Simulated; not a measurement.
# SrAs2Au4, a composed functional: a self-consistent calculation at fixed positions

Program: an electronic-structure code (development build), plane waves with its own PAW datasets. The cell is a known structure type with other elements put in, then strained and with its atoms displaced. It was generated, and needn't be a real material.

## Input

Lengths are in Å, energies in eV and positions fractional. Keys for the starting density, mixing and convergence are left out.

```yaml
crystal:
  lattice:
    - [2.150317, 3.723129, 0.003338]
    - [-2.147555, 3.721534, 0.003245]
    - [-0.000747, -2.474486, 7.984182]
  atoms:
    - { symbol: Sr, position: [0.024978, 0.040508, 0.970498] }
    - { symbol: As, position: [0.246882, 0.272871, 0.740928] }
    - { symbol: As, position: [0.750942, 0.747638, 0.292456] }
    - { symbol: Au, position: [0.101677, 0.213437, 0.485362] }
    - { symbol: Au, position: [0.913974, 0.790272, 0.553255] }
    - { symbol: Au, position: [0.393403, 0.484365, 0.325266] }
    - { symbol: Au, position: [0.555701, 0.611474, 0.680326] }
kpoints:
  mp_grid: { grid: [3, 3, 2], shift: [0, 0, 0] }
magnetization:
  spin_polarized: false
scf:
  occupations: { method: fermi_dirac }
hamiltonian:
  pseudopotentials: { kind: paw }
  xc:
    exchange: pbe
    correlation: pbe
    exx: { coeff: 0.253, omega: 0.283 }
basis:
  ecutwfc: 420
```

## Result

The hybrid ran on the mesh above. Its free energy and density were then corrected to a 5×5×3 mesh, by adding the change that a PBE run showed between the two meshes.

- Free energy: -65863.1008 eV per cell, -9409.0144 eV per atom (its zero depends on the PAW datasets)
- Valence electrons: 116
- k-points at the start of the run: 10
- Spin: not polarised

Electrons near each atom are the smooth valence density's integral over a sphere (radii in Å: Sr 1.40, As 1.40, Au 1.40). The spheres may overlap, only waves up to 11 Å⁻¹ are summed, and the values aren't ionic charges.

| Atom | Electrons |
|---|---|
| Sr 1 | 8.05 |
| As 2 | 15.20 |
| As 3 | 14.99 |
| Au 4 | 19.04 |
| Au 5 | 19.15 |
| Au 6 | 18.26 |
| Au 7 | 18.40 |

Long-wave Fourier components of the smooth valence density, as its integral over the cell times exp(-iG·r), in electrons:

| h k l | d, Å | Re | Im |
|---|---|---|---|
| 0 0 1 | 7.986 | -45.6 | 6.50 |
| 0 0 2 | 3.993 | -8.58 | 1.27 |
| 1 0 0 | 3.680 | 4.95 | -5.84 |
| 0 1 0 | 3.677 | -13.8 | 6.04 |
| 1 1 -1 | 3.677 | -2.27 | 1.22 |
| 1 1 0 | 3.557 | -9.98 | -2.66 |
| 1 0 -1 | 3.555 | -13.5 | -1.83 |
| 0 1 -1 | 3.553 | 1.91 | -8.96 |
| 1 0 1 | 3.163 | 1.55 | 1.79 |
| 0 1 1 | 3.162 | 16.0 | -2.86 |
| 1 1 -2 | 3.159 | 11.6 | -4.24 |
| 1 1 1 | 2.942 | 19.3 | -3.50 |
| 1 0 -2 | 2.939 | 25.1 | 2.04 |
| 0 1 -2 | 2.938 | 12.9 | -4.05 |

This state isn't known to be the ground state.
